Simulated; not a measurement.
# AgO2Cu, PBE +U: a self-consistent calculation at fixed positions

Program: an electronic-structure code (development build), plane waves with its own PAW datasets. The cell is strained, with displaced atoms. It was generated, and needn't be a real material.

## Input

Lengths are in Å, energies in eV and positions fractional. Keys for the starting density, mixing and convergence are left out.

```yaml
crystal:
  lattice:
    - [3.040269, -0.022251, -0.012832]
    - [-1.539405, 2.642146, 0.032728]
    - [-1.552721, 0.950078, 6.200492]
  atoms:
    - { symbol: Ag, position: [0.044166, 0.076811, 0.000799] }
    - { symbol: O, position: [0.071407, 0.8431, 0.327987] }
    - { symbol: O, position: [0.807374, 0.00392, 0.686855] }
    - { symbol: Cu, position: [0.513546, 0.501714, 0.527995] }
kpoints:
  mp_grid: { grid: [7, 7, 3], shift: [0.0, 0.5, 0.0] }
magnetization:
  spin_polarized: true
scf:
  occupations: { method: fermi_dirac }
hamiltonian:
  pseudopotentials: { kind: paw }
  xc: pbe
  hubbard:
    projectors: all-electron-ortho-atomic
    sites: [{ species: Cu, l: d, u_eff: 2.51 }]
basis:
  ecutwfc: 420
```

## Result

- Free energy: -15345.5151 eV per cell, -3836.3788 eV per atom (its zero depends on the PAW datasets)
- Energy extrapolated to zero smearing: -15345.4857 eV per cell
- Valence electrons: 50
- k-points at the start of the run: 74
- Spin: collinear
- Total spin moment of the cell: about 1.7 μB

Electrons near each atom are the smooth valence density's integral over a sphere (radii in Å: Ag 1.40, O 0.95, Cu 1.40). The spheres may overlap, only waves up to 11 Å⁻¹ are summed, and the values aren't ionic charges. The spin moments are the program's own, from other spheres that don't overlap.

| Atom | Electrons | Spin moment, μB |
|---|---|---|
| Ag 1 | 18.18 | 0.07 |
| O 2 | 5.53 | 0.47 |
| O 3 | 5.67 | 0.34 |
| Cu 4 | 19.03 | 0.71 |

Eigenvalues of the Hubbard occupation matrices (spin up; spin down):

- Cu 4 3d: 0.98 0.99 0.99 1.00 1.00; 0.61 0.71 0.99 0.99 0.99

Long-wave Fourier components of the smooth valence density, as the integral over the cell of the density times exp(-iG·r), in electrons:

| h k l | d, Å | Re | Im |
|---|---|---|---|
| 0 0 1 | 6.184 | -5.11 | 3.19 |
| 0 0 2 | 3.092 | 20.9 | -4.62 |
| 1 -1 -1 | 2.629 | 3.82 | 0.63 |
| 0 1 0 | 2.597 | 2.62 | -1.84 |
| 1 0 0 | 2.591 | 2.32 | 0.10 |
| 0 1 1 | 2.544 | 23.2 | -7.35 |
| 1 -1 0 | 2.535 | 25.7 | 1.08 |
| 1 0 -1 | 2.516 | 26.2 | -0.53 |
| 1 -1 -2 | 2.317 | 15.5 | 5.62 |
| 1 0 1 | 2.281 | 15.2 | -8.16 |
| 0 1 -1 | 2.269 | 16.1 | -5.32 |
| 0 1 2 | 2.166 | -8.71 | -2.43 |
| 1 -1 1 | 2.139 | -8.85 | 5.70 |
| 1 0 -2 | 2.135 | -8.42 | -8.49 |

This state isn't known to be the ground state.
